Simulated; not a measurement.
# Au2CeSi2, PBE +U: a self-consistent calculation at fixed positions

Program: an electronic-structure code (development build), plane waves with its own PAW datasets. The cell is a known structure type with other elements put in, then strained and with its atoms displaced. It was generated, and needn't be a real material.

## Input

Lengths are in Å, energies in eV and positions fractional. Keys for the starting density, mixing and convergence are left out.

```yaml
crystal:
  lattice:
    - [-0.022713, 4.332478, 0.03762]
    - [4.371452, -0.022713, 0.056424]
    - [2.108907, 2.111237, -5.071654]
  atoms:
    - { symbol: Au, position: [0.764431, 0.262731, 0.491154] }
    - { symbol: Au, position: [0.243788, 0.744761, 0.5032] }
    - { symbol: Ce, position: [0.989105, 0.990333, 0.014056] }
    - { symbol: Si, position: [0.371807, 0.350962, 0.275984] }
    - { symbol: Si, position: [0.650734, 0.639073, 0.723256] }
kpoints:
  mp_grid: { grid: [5, 5, 4], shift: [0.0, 0.5, 0.0] }
magnetization:
  spin_polarized: true
scf:
  occupations: { method: fermi_dirac }
hamiltonian:
  pseudopotentials: { kind: paw }
  xc: pbe
  hubbard:
    projectors: all-electron-ortho-atomic
    sites: [{ species: Ce, l: f, u_eff: 4.1 }]
basis:
  ecutwfc: 420
```

## Result

- Free energy: -34147.5454 eV per cell, -6829.5091 eV per atom (its zero depends on the PAW datasets)
- Energy extrapolated to zero smearing: -34147.5219 eV per cell
- Valence electrons: 58
- k-points at the start of the run: 51
- Spin: collinear
- Total spin moment of the cell: about 1.0 μB

Electrons near each atom are the smooth valence density's integral over a sphere (radii in Å: Au 1.40, Ce 1.40, Si 1.40). The spheres may overlap, only waves up to 11 Å⁻¹ are summed, and the values aren't ionic charges. The spin moments are the program's own, from other spheres that don't overlap.

| Atom | Electrons | Spin moment, μB |
|---|---|---|
| Au 1 | 18.18 | 0.00 |
| Au 2 | 18.18 | 0.00 |
| Ce 3 | 9.27 | 1.00 |
| Si 4 | 3.63 | -0.01 |
| Si 5 | 3.60 | 0.00 |

Eigenvalues of the Hubbard occupation matrices (spin up; spin down):

- Ce 3 4f: 0.00 0.00 0.01 0.01 0.01 0.01 0.99; 0.00 0.00 0.01 0.01 0.01 0.01 0.01

Long-wave Fourier components of the smooth valence density, as the integral over the cell of the density times exp(-iG·r), in electrons:

| h k l | d, Å | Re | Im |
|---|---|---|---|
| 0 0 1 | 5.117 | -24.3 | -1.31 |
| 0 1 0 | 4.057 | 2.70 | 0.38 |
| 1 0 0 | 4.014 | 6.06 | 0.60 |
| 0 1 1 | 3.982 | 4.57 | -0.28 |
| 1 0 1 | 3.964 | 3.36 | 0.05 |
| 1 -1 0 | 3.093 | -17.0 | -0.16 |
| 1 1 1 | 3.060 | -16.8 | 0.86 |
| 0 1 -1 | 2.723 | 7.10 | 0.52 |
| 1 0 -1 | 2.703 | 2.79 | 0.59 |
| 1 1 0 | 2.662 | 23.9 | -0.54 |
| 1 0 2 | 2.658 | 4.51 | -0.47 |
| 0 1 2 | 2.656 | 5.09 | -0.37 |
| 1 -1 1 | 2.654 | 24.0 | 0.08 |
| 1 -1 -1 | 2.640 | 23.9 | -0.04 |

This state isn't known to be the ground state. An open f shell has many self-consistent states, and a run often ends in a higher one.
